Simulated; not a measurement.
# Fe2BrO6Na7, r2SCAN: a self-consistent calculation at fixed positions

Program: an electronic-structure code (development build), plane waves with its own PAW datasets. The cell is a known structure type with other elements put in, then strained and with its atoms displaced. It was generated, and needn't be a real material.

## Input

Lengths are in Å, energies in eV and positions fractional. Keys for the starting density, mixing and convergence are left out.

```yaml
crystal:
  lattice:
    - [0.015437, 4.383776, 0.020313]
    - [5.445416, -2.172755, -0.022582]
    - [0.220189, -0.049066, -10.872349]
  atoms:
    - { symbol: Fe, position: [0.598994, 0.181905, 0.759106] }
    - { symbol: Fe, position: [0.419639, 0.83563, 0.240932] }
    - { symbol: Br, position: [0.010324, 0.996731, 0.99559] }
    - { symbol: O, position: [0.68513, 0.354128, 0.601465] }
    - { symbol: O, position: [0.322151, 0.648087, 0.395934] }
    - { symbol: O, position: [0.3135, 0.629007, 0.108226] }
    - { symbol: O, position: [0.673059, 0.363341, 0.889831] }
    - { symbol: Na, position: [0.278766, 0.549288, 0.897742] }
    - { symbol: Na, position: [0.713492, 0.452348, 0.102302] }
    - { symbol: Na, position: [0.500851, 0.003812, 0.502021] }
    - { symbol: Na, position: [0.863589, 0.712876, 0.723116] }
    - { symbol: Na, position: [0.149804, 0.292139, 0.279603] }
    - { symbol: O, position: [0.422405, 0.831908, 0.730278] }
    - { symbol: O, position: [0.596389, 0.166309, 0.27113] }
    - { symbol: Na, position: [0.229854, 0.461185, 0.590074] }
    - { symbol: Na, position: [0.760128, 0.536104, 0.409631] }
kpoints:
  mp_grid: { grid: [5, 4, 2], shift: [0.5, 0.0, 0.5] }
magnetization:
  spin_polarized: false
scf:
  occupations: { method: fermi_dirac }
  lower_state_search: "off"
hamiltonian:
  pseudopotentials: { kind: paw }
  xc: r2scan
basis:
  ecutwfc: 500
```

## Result

- Free energy: -25598.4708 eV per cell, -1599.9044 eV per atom (its zero depends on the PAW datasets)
- Energy extrapolated to zero smearing: -25598.2302 eV per cell
- Valence electrons: 138
- k-points at the start of the run: 20
- Spin: not polarised

Electrons near each atom are the smooth valence density's integral over a sphere (radii in Å: Fe 1.40, Br 1.40, O 0.95, Na 1.40). The spheres may overlap, only waves up to 11 Å⁻¹ are summed, and the values aren't ionic charges.

| Atom | Electrons |
|---|---|
| Fe 1 | 16.15 |
| Fe 2 | 16.05 |
| Br 3 | 6.05 |
| O 4 | 5.65 |
| O 5 | 5.64 |
| O 6 | 5.56 |
| O 7 | 5.59 |
| Na 8 | 8.34 |
| Na 9 | 8.33 |
| Na 10 | 8.41 |
| Na 11 | 8.41 |
| Na 12 | 8.41 |
| O 13 | 5.60 |
| O 14 | 5.63 |
| Na 15 | 8.46 |
| Na 16 | 8.47 |

Long-wave Fourier components of the smooth valence density, as its integral over the cell times exp(-iG·r), in electrons:

| h k l | d, Å | Re | Im |
|---|---|---|---|
| 0 0 1 | 10.871 | -5.76 | 0.29 |
| 0 1 0 | 5.452 | -16.8 | -0.83 |
| 0 0 2 | 5.436 | -24.0 | 0.53 |
| 0 1 1 | 4.918 | 8.55 | -0.28 |
| 0 1 -1 | 4.830 | -10.8 | 1.23 |
| 1 0 0 | 4.077 | -35.2 | 1.02 |
| 1 -1 0 | 4.057 | -34.1 | -0.01 |
| 0 1 2 | 3.893 | -13.1 | 0.32 |
| 1 -1 -1 | 3.822 | -6.18 | -0.03 |
| 1 0 -1 | 3.818 | 21.0 | -1.88 |
| 1 0 1 | 3.817 | -8.02 | 0.73 |
| 0 1 -2 | 3.807 | -16.8 | 0.24 |
| 1 -1 1 | 3.780 | 22.1 | -0.81 |
| 0 0 3 | 3.624 | -0.44 | 0.32 |

This state isn't known to be the ground state.
